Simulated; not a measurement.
# CN4H12, r2SCAN: a self-consistent calculation at fixed positions

Program: an electronic-structure code (development build), plane waves with its own PAW datasets. The system is an isolated atom, molecule or cluster in a periodic box.

## Input

Lengths are in Å, energies in eV and positions fractional. Keys for the starting density, mixing and convergence are left out.

```yaml
crystal:
  lattice:
    - [11.52154, 0.0, 0.0]
    - [0.0, 11.535646, 0.0]
    - [0.0, 0.0, 11.627863]
  atoms:
    - { symbol: C, position: [0.528336293, 0.509010965, 0.483277246] }
    - { symbol: "N", position: [0.537769695, 0.603595926, 0.437963805] }
    - { symbol: H, position: [0.602141609, 0.648862612, 0.472811789] }
    - { symbol: H, position: [0.539740269, 0.602426157, 0.354479417] }
    - { symbol: H, position: [0.454533437, 0.657993138, 0.443656839] }
    - { symbol: "N", position: [0.537934288, 0.419498331, 0.406661185] }
    - { symbol: H, position: [0.609337036, 0.426739204, 0.364209346] }
    - { symbol: H, position: [0.533197912, 0.342006862, 0.452004578] }
    - { symbol: H, position: [0.472641031, 0.433259123, 0.339294531] }
    - { symbol: "N", position: [0.416669887, 0.492429173, 0.5361214] }
    - { symbol: H, position: [0.40384679, 0.559685322, 0.599506316] }
    - { symbol: H, position: [0.342425579, 0.499476229, 0.48420505] }
    - { symbol: H, position: [0.4127063, 0.416611295, 0.579574888] }
    - { symbol: "N", position: [0.604430739, 0.497214909, 0.569720783] }
    - { symbol: H, position: [0.65282533, 0.570113265, 0.571929867] }
    - { symbol: H, position: [0.567582918, 0.484138591, 0.660705469] }
    - { symbol: H, position: [0.657574421, 0.427789741, 0.554875821] }
kpoints:
  mp_grid: { grid: [1, 1, 1], shift: [0.0, 0.0, 0.0] }
magnetization:
  spin_polarized: false
scf:
  occupations: { method: fermi_dirac, width: 0.0853 }
  lower_state_search: "off"
hamiltonian:
  pseudopotentials: { kind: paw }
  xc: r2scan
basis:
  ecutwfc: 500
```

## Result

- Free energy: -1969.7318 eV per cell, -115.8666 eV per atom (its zero depends on the PAW datasets)
- Energy extrapolated to zero smearing: -1969.6678 eV per cell
- Valence electrons: 36
- k-points at the start of the run: 1
- Spin: not polarised

Electrons near each atom are the smooth valence density's integral over a sphere (radii in Å: C 1.06, N 1.02, H 0.66). The spheres may overlap, only waves up to 11 Å⁻¹ are summed, and the values aren't ionic charges.

| Atom | Electrons |
|---|---|
| C 1 | 6.29 |
| N 2 | 6.17 |
| H 3 | 1.01 |
| H 4 | 1.05 |
| H 5 | 0.78 |
| N 6 | 5.86 |
| H 7 | 1.06 |
| H 8 | 0.91 |
| H 9 | 0.81 |
| N 10 | 5.75 |
| H 11 | 0.84 |
| H 12 | 0.88 |
| H 13 | 0.96 |
| N 14 | 5.86 |
| H 15 | 0.98 |
| H 16 | 0.76 |
| H 17 | 0.94 |

Long-wave Fourier components of the smooth valence density, as its integral over the cell times exp(-iG·r), in electrons:

| h k l | d, Å | Re | Im |
|---|---|---|---|
| 0 0 1 | 11.628 | -30.5 | -2.33 |
| 0 1 0 | 11.536 | -30.8 | 0.89 |
| 1 0 0 | 11.521 | -30.4 | 4.73 |
| 0 1 1 | 8.189 | 26.2 | 0.08 |
| 0 1 -1 | 8.189 | 26.2 | -2.31 |
| 1 0 1 | 8.184 | 26.1 | -1.00 |
| 1 0 -1 | 8.184 | 25.4 | -6.60 |
| 1 1 0 | 8.152 | 26.0 | -4.71 |
| 1 -1 0 | 8.152 | 26.0 | -3.13 |
| 1 1 1 | 6.675 | -22.2 | 2.25 |
| 1 1 -1 | 6.675 | -21.8 | 5.93 |
| 1 -1 1 | 6.675 | -22.4 | 0.51 |
| 1 -1 -1 | 6.675 | -22.1 | 3.69 |
| 0 0 2 | 5.814 | 18.7 | 3.01 |

This state isn't known to be the ground state.
